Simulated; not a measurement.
# F4Ni2, a composed functional: a self-consistent calculation at fixed positions

Program: an electronic-structure code (development build), plane waves with its own PAW datasets. The cell matches entry 2100984 of the Crystallography Open Database, at 1.028 times its volume per atom.

## Input

Lengths are in Å, energies in eV and positions fractional. Keys for the starting density, mixing and convergence are left out.

```yaml
crystal:
  lattice:
    - [4.693078, 0.0, 0.0]
    - [0.0, 4.693078, 0.0]
    - [0.0, 0.0, 3.112368]
  atoms:
    - { symbol: F, position: [0.30369, 0.30369, 0.0] }
    - { symbol: F, position: [0.19631, 0.80369, 0.5] }
    - { symbol: F, position: [0.69631, 0.69631, 0.0] }
    - { symbol: F, position: [0.80369, 0.19631, 0.5] }
    - { symbol: Ni, position: [0.0, 0.0, 0.0], spin: 2.0 }
    - { symbol: Ni, position: [0.5, 0.5, 0.5], spin: -2.0 }
kpoints:
  mp_grid: { grid: [4, 4, 6], shift: [0, 0, 0] }
magnetization:
  spin_polarized: true
scf:
  occupations: { method: fermi_dirac, width: 0.1026 }
hamiltonian:
  pseudopotentials: { kind: paw }
  xc:
    exchange: pbe
    correlation: pbe
    exx: { coeff: 0.338, omega: 0.194 }
basis:
  ecutwfc: 420
```

## Result

- Free energy: -14911.2108 eV per cell, -2485.2018 eV per atom (its zero depends on the PAW datasets)
- Energy extrapolated to zero smearing: -14911.2108 eV per cell
- Valence electrons: 64
- k-points at the start of the run: 28
- Spin: collinear
- Total spin moment of the cell: about 0.0 μB

Electrons near each atom are the smooth valence density's integral over a sphere (radii in Å: F 0.96, Ni 1.38). The spheres may overlap, only waves up to 11 Å⁻¹ are summed, and the values aren't ionic charges. The spin moments are the program's own, from other spheres that don't overlap.

| Atom | Electrons | Spin moment, μB |
|---|---|---|
| F 1 | 6.80 | -0.03 |
| F 2 | 6.80 | 0.03 |
| F 3 | 6.80 | -0.03 |
| F 4 | 6.80 | 0.03 |
| Ni 5 | 17.45 | 1.79 |
| Ni 6 | 17.45 | -1.79 |

Long-wave Fourier components of the smooth valence density, as its integral over the cell times exp(-iG·r), in electrons:

| h k l | d, Å | Re | Im |
|---|---|---|---|
| 1 1 0 | 3.318 | 30.4 | 0.00 |
| 1 -1 0 | 3.318 | 30.4 | 0.00 |
| 0 1 1 | 2.594 | 18.3 | 0.00 |
| 0 1 -1 | 2.594 | 18.3 | 0.00 |
| 1 0 1 | 2.594 | 18.3 | 0.00 |
| 1 0 -1 | 2.594 | 18.3 | 0.00 |
| 0 2 0 | 2.346 | 9.00 | 0.00 |
| 2 0 0 | 2.346 | 9.00 | 0.00 |
| 1 1 1 | 2.270 | -16.2 | 0.00 |
| 1 1 -1 | 2.270 | -16.2 | 0.00 |
| 1 -1 1 | 2.270 | 16.2 | 0.00 |
| 1 -1 -1 | 2.270 | 16.2 | 0.00 |
| 1 2 0 | 2.099 | 9.96 | 0.00 |
| 1 -2 0 | 2.099 | -9.96 | 0.00 |

This state isn't known to be the ground state.
